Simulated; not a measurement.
# P2Rh2Ba, a composed functional: a self-consistent calculation at fixed positions

Program: an electronic-structure code (development build), plane waves with its own PAW datasets. The cell is a known structure type with other elements put in, at an estimated volume. It was generated, and needn't be a real material.

## Input

Lengths are in Å, energies in eV and positions fractional. Keys for the starting density, mixing and convergence are left out.

```yaml
crystal:
  lattice:
    - [0.0, 3.9726801, 0.0]
    - [3.9726801, 0.0, 0.0]
    - [1.98634005, 1.98634005, -6.32850151]
  atoms:
    - { symbol: P, position: [0.3523, 0.3523, 0.2954] }
    - { symbol: P, position: [0.6477, 0.6477, 0.7046] }
    - { symbol: Rh, position: [0.75, 0.25, 0.5] }
    - { symbol: Rh, position: [0.25, 0.75, 0.5] }
    - { symbol: Ba, position: [0.0, 0.0, 0.0] }
kpoints:
  mp_grid: { grid: [5, 5, 3], shift: [0.0, 0.0, 0.0] }
magnetization:
  spin_polarized: false
scf:
  occupations: { method: fermi_dirac }
  lower_state_search: "off"
hamiltonian:
  pseudopotentials: { kind: paw }
  xc:
    exchange: { pbe: { weight: 1.0, kappa: 0.553, mu: 0.2219 } }
    correlation: { pbe: { weight: 1.0, beta: 0.0317 } }
basis:
  ecutwfc: 420
```

## Result

- Free energy: -20314.1502 eV per cell, -4062.8300 eV per atom (its zero depends on the PAW datasets)
- Energy extrapolated to zero smearing: -20314.0911 eV per cell
- Valence electrons: 54
- k-points at the start of the run: 24
- Spin: not polarised

Electrons near each atom are the smooth valence density's integral over a sphere (radii in Å: P 1.39, Rh 1.40, Ba 1.40). The spheres may overlap, only waves up to 11 Å⁻¹ are summed, and the values aren't ionic charges.

| Atom | Electrons |
|---|---|
| P 1 | 4.91 |
| P 2 | 4.91 |
| Rh 3 | 16.55 |
| Rh 4 | 16.55 |
| Ba 5 | 7.40 |

Long-wave Fourier components of the smooth valence density, as its integral over the cell times exp(-iG·r), in electrons:

| h k l | d, Å | Re | Im |
|---|---|---|---|
| 0 0 1 | 6.329 | -25.1 | 0.00 |
| 0 1 0 | 3.790 | 1.66 | 0.00 |
| 0 1 1 | 3.790 | 1.66 | 0.00 |
| 1 0 0 | 3.790 | 1.66 | 0.00 |
| 1 0 1 | 3.790 | 1.66 | 0.00 |
| 0 0 2 | 3.164 | 22.6 | 0.00 |
| 0 1 2 | 2.892 | 6.17 | 0.00 |
| 0 1 -1 | 2.892 | 6.17 | 0.00 |
| 1 0 2 | 2.892 | 6.17 | 0.00 |
| 1 0 -1 | 2.892 | 6.17 | 0.00 |
| 1 1 1 | 2.809 | -14.1 | 0.00 |
| 1 -1 0 | 2.809 | -14.1 | 0.00 |
| 1 1 0 | 2.567 | 20.3 | 0.00 |
| 1 1 2 | 2.567 | 20.3 | 0.00 |

This state isn't known to be the ground state.
